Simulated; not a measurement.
# La2Ge2Cu2, PBE +U: a self-consistent calculation at fixed positions

Program: an electronic-structure code (development build), plane waves with its own PAW datasets. The cell is a known structure type with other elements put in, at an estimated volume. It was generated, and needn't be a real material.

## Input

Lengths are in Å, energies in eV and positions fractional. Keys for the starting density, mixing and convergence are left out.

```yaml
crystal:
  lattice:
    - [0.0, 4.248472, 0.0]
    - [4.248472, 0.0, 0.0]
    - [2.124236, 2.124236, -7.264339]
  atoms:
    - { symbol: La, position: [0.0, 0.0, 0.0] }
    - { symbol: La, position: [0.75, 0.25, 0.5] }
    - { symbol: Ge, position: [0.416, 0.416, 0.168] }
    - { symbol: Ge, position: [0.166, 0.666, 0.668] }
    - { symbol: Cu, position: [0.5823, 0.5823, 0.8354], spin: 1.0 }
    - { symbol: Cu, position: [0.3323, 0.8323, 0.3354], spin: 1.0 }
kpoints:
  mp_grid: { grid: [5, 5, 3], shift: [0.5, 0.5, 0.0] }
magnetization:
  spin_polarized: true
scf:
  occupations: { method: methfessel_paxton, width: 0.2026 }
hamiltonian:
  pseudopotentials: { kind: paw }
  xc: pbe
  hubbard:
    sites: [{ species: Cu, l: d, u_eff: 3.78 }]
    projectors: all-electron-ortho-atomic
basis:
  ecutwfc: 420
```

## Result

- Free energy: -34343.3104 eV per cell, -5723.8851 eV per atom (its zero depends on the PAW datasets)
- Energy extrapolated to zero smearing: -34343.3095 eV per cell
- Valence electrons: 88
- k-points at the start of the run: 24
- Spin: collinear, with every site's spin moment under 0.01 μB

Electrons near each atom are the smooth valence density's integral over a sphere (radii in Å: La 1.40, Ge 1.40, Cu 1.40). The spheres may overlap, only waves up to 11 Å⁻¹ are summed, and the values aren't ionic charges.

| Atom | Electrons |
|---|---|
| La 1 | 8.20 |
| La 2 | 8.20 |
| Ge 3 | 13.17 |
| Ge 4 | 13.17 |
| Cu 5 | 18.76 |
| Cu 6 | 18.76 |

Long-wave Fourier components of the smooth valence density, as the integral over the cell of the density times exp(-iG·r), in electrons:

| h k l | d, Å | Re | Im |
|---|---|---|---|
| 0 1 0 | 4.078 | -15.6 | 20.2 |
| 0 1 1 | 4.078 | -15.6 | -20.2 |
| 1 0 0 | 4.078 | -20.2 | -15.6 |
| 1 0 1 | 4.078 | -20.2 | 15.6 |
| 0 0 2 | 3.632 | -15.5 | 9.13 |
| 0 1 2 | 3.194 | -0.68 | -9.20 |
| 0 1 -1 | 3.194 | -0.69 | 9.21 |
| 1 0 2 | 3.194 | 9.20 | -0.68 |
| 1 0 -1 | 3.194 | 9.21 | 0.69 |
| 1 1 0 | 2.776 | 30.4 | -8.20 |
| 1 1 2 | 2.776 | 30.4 | 8.19 |
| 1 -1 1 | 2.776 | 30.4 | 8.19 |
| 1 -1 -1 | 2.776 | 30.4 | -8.19 |
| 0 1 3 | 2.398 | 23.6 | 17.9 |

This state isn't known to be the ground state.
